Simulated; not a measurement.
# Fe4Sb8, PBE: a self-consistent calculation at fixed positions

Program: an electronic-structure code (development build), plane waves with its own PAW datasets. The cell is strained, with displaced atoms. It was generated, and needn't be a real material.

## Input

Lengths are in Å, energies in eV and positions fractional. Keys for the starting density, mixing and convergence are left out.

```yaml
crystal:
  lattice:
    - [5.90657, -0.021198, -0.003139]
    - [-0.02376, 6.634471, 0.007137]
    - [-0.003441, 0.00698, 6.486746]
  atoms:
    - { symbol: Fe, position: [0.996469, 0.997186, 0.996257] }
    - { symbol: Fe, position: [0.000568, 0.996871, 0.503135] }
    - { symbol: Fe, position: [0.496497, 0.501713, 0.245588] }
    - { symbol: Fe, position: [0.509719, 0.509716, 0.758322] }
    - { symbol: Sb, position: [0.178304, 0.344539, 0.99624] }
    - { symbol: Sb, position: [0.192192, 0.353597, 0.490299] }
    - { symbol: Sb, position: [0.804435, 0.64048, 0.000203] }
    - { symbol: Sb, position: [0.816143, 0.650515, 0.503186] }
    - { symbol: Sb, position: [0.683726, 0.139584, 0.252118] }
    - { symbol: Sb, position: [0.680907, 0.149435, 0.751904] }
    - { symbol: Sb, position: [0.306474, 0.85562, 0.251127] }
    - { symbol: Sb, position: [0.315183, 0.850567, 0.758718] }
kpoints:
  mp_grid: { grid: [3, 3, 3], shift: [0.0, 0.0, 0.5] }
magnetization:
  spin_polarized: false
scf:
  occupations: { method: fermi_dirac }
  lower_state_search: "off"
hamiltonian:
  pseudopotentials: { kind: paw }
  xc: pbe
basis:
  ecutwfc: 420
```

## Result

- Free energy: -69797.7523 eV per cell, -5816.4794 eV per atom (its zero depends on the PAW datasets)
- Energy extrapolated to zero smearing: -69797.6217 eV per cell
- Valence electrons: 184
- k-points at the start of the run: 14
- Spin: not polarised

Electrons near each atom are the smooth valence density's integral over a sphere (radii in Å: Fe 1.40, Sb 1.40). The spheres may overlap, only waves up to 11 Å⁻¹ are summed, and the values aren't ionic charges.

| Atom | Electrons |
|---|---|
| Fe 1 | 15.82 |
| Fe 2 | 15.79 |
| Fe 3 | 15.78 |
| Fe 4 | 15.84 |
| Sb 5 | 13.12 |
| Sb 6 | 13.12 |
| Sb 7 | 13.19 |
| Sb 8 | 13.14 |
| Sb 9 | 13.13 |
| Sb 10 | 13.14 |
| Sb 11 | 13.15 |
| Sb 12 | 13.15 |

Long-wave Fourier components of the smooth valence density, as its integral over the cell times exp(-iG·r), in electrons:

| h k l | d, Å | Re | Im |
|---|---|---|---|
| 0 1 0 | 6.634 | 0.69 | 1.34 |
| 0 0 1 | 6.487 | 1.82 | 0.37 |
| 1 0 0 | 5.907 | -0.49 | 0.71 |
| 0 1 1 | 4.643 | -1.84 | -0.46 |
| 0 1 -1 | 4.633 | 0.13 | -0.28 |
| 1 -1 0 | 4.427 | 33.6 | -0.51 |
| 1 1 0 | 4.396 | 32.5 | -1.48 |
| 1 0 -1 | 4.370 | 0.74 | 0.74 |
| 1 0 1 | 4.365 | -3.07 | 0.40 |
| 1 -1 -1 | 3.660 | -0.44 | 0.44 |
| 1 -1 1 | 3.653 | 1.24 | 0.51 |
| 1 1 1 | 3.640 | 3.48 | -2.18 |
| 1 1 -1 | 3.638 | -0.89 | -3.78 |
| 0 2 0 | 3.317 | 27.5 | -1.34 |

This state isn't known to be the ground state.
